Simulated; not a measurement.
# NiO3La, r2SCAN +U: a self-consistent calculation at fixed positions

Program: an electronic-structure code (development build), plane waves with its own PAW datasets. The cell is a known structure type with other elements put in, at an estimated volume. It was generated, and needn't be a real material.

## Input

Lengths are in Å, energies in eV and positions fractional. Keys for the starting density, mixing and convergence are left out.

```yaml
crystal:
  lattice:
    - [4.00470943, 0.0, 0.0]
    - [0.0, 4.00470943, 0.0]
    - [0.0, 0.0, 4.00470943]
  atoms:
    - { symbol: Ni, position: [0.0, 0.0, 0.0], spin: 2.0 }
    - { symbol: O, position: [0.5, 0.0, 0.0] }
    - { symbol: O, position: [0.0, 0.5, 0.0] }
    - { symbol: O, position: [0.0, 0.0, 0.5] }
    - { symbol: La, position: [0.5, 0.5, 0.5] }
kpoints:
  mp_grid: { grid: [5, 5, 5], shift: [0.0, 0.0, 0.0] }
magnetization:
  spin_polarized: true
scf:
  occupations: { method: fermi_dirac, width: 0.0543 }
hamiltonian:
  pseudopotentials: { kind: paw }
  xc: r2scan
  hubbard:
    sites: [{ species: Ni, l: d, u_eff: 2.31 }]
    projectors: all-electron-ortho-atomic
basis:
  ecutwfc: 500
```

## Result

- Free energy: -13818.8490 eV per cell, -2763.7698 eV per atom (its zero depends on the PAW datasets)
- Energy extrapolated to zero smearing: -13818.8417 eV per cell
- Valence electrons: 47
- k-points at the start of the run: 10
- Spin: collinear
- Total spin moment of the cell: about 1.0 μB

Electrons near each atom are the smooth valence density's integral over a sphere (radii in Å: Ni 1.38, O 0.95, La 1.40). The spheres may overlap, only waves up to 11 Å⁻¹ are summed, and the values aren't ionic charges. The spin moments are the program's own, from other spheres that don't overlap.

| Atom | Electrons | Spin moment, μB |
|---|---|---|
| Ni 1 | 17.91 | 1.32 |
| O 2 | 5.65 | -0.12 |
| O 3 | 5.65 | -0.12 |
| O 4 | 5.65 | -0.12 |
| La 5 | 7.91 | 0.01 |

Eigenvalues of the Hubbard occupation matrices (spin up; spin down):

- Ni 1 3d: 0.88 0.88 1.00 1.00 1.00; 0.20 0.20 1.00 1.00 1.00

Long-wave Fourier components of the smooth valence density, as its integral over the cell times exp(-iG·r), in electrons:

| h k l | d, Å | Re | Im |
|---|---|---|---|
| 0 0 1 | 4.005 | 14.3 | 0.00 |
| 0 1 0 | 4.005 | 14.3 | 0.00 |
| 1 0 0 | 4.005 | 14.3 | 0.00 |
| 0 1 1 | 2.832 | 12.2 | 0.00 |
| 0 1 -1 | 2.832 | 12.2 | 0.00 |
| 1 0 1 | 2.832 | 12.2 | 0.00 |
| 1 0 -1 | 2.832 | 12.2 | 0.00 |
| 1 1 0 | 2.832 | 12.2 | 0.00 |
| 1 -1 0 | 2.832 | 12.2 | 0.00 |
| 1 1 1 | 2.312 | -1.52 | 0.00 |
| 1 1 -1 | 2.312 | -1.52 | 0.00 |
| 1 -1 1 | 2.312 | -1.52 | 0.00 |
| 1 -1 -1 | 2.312 | -1.52 | 0.00 |
| 0 0 2 | 2.002 | 20.8 | 0.00 |

This state isn't known to be the ground state.
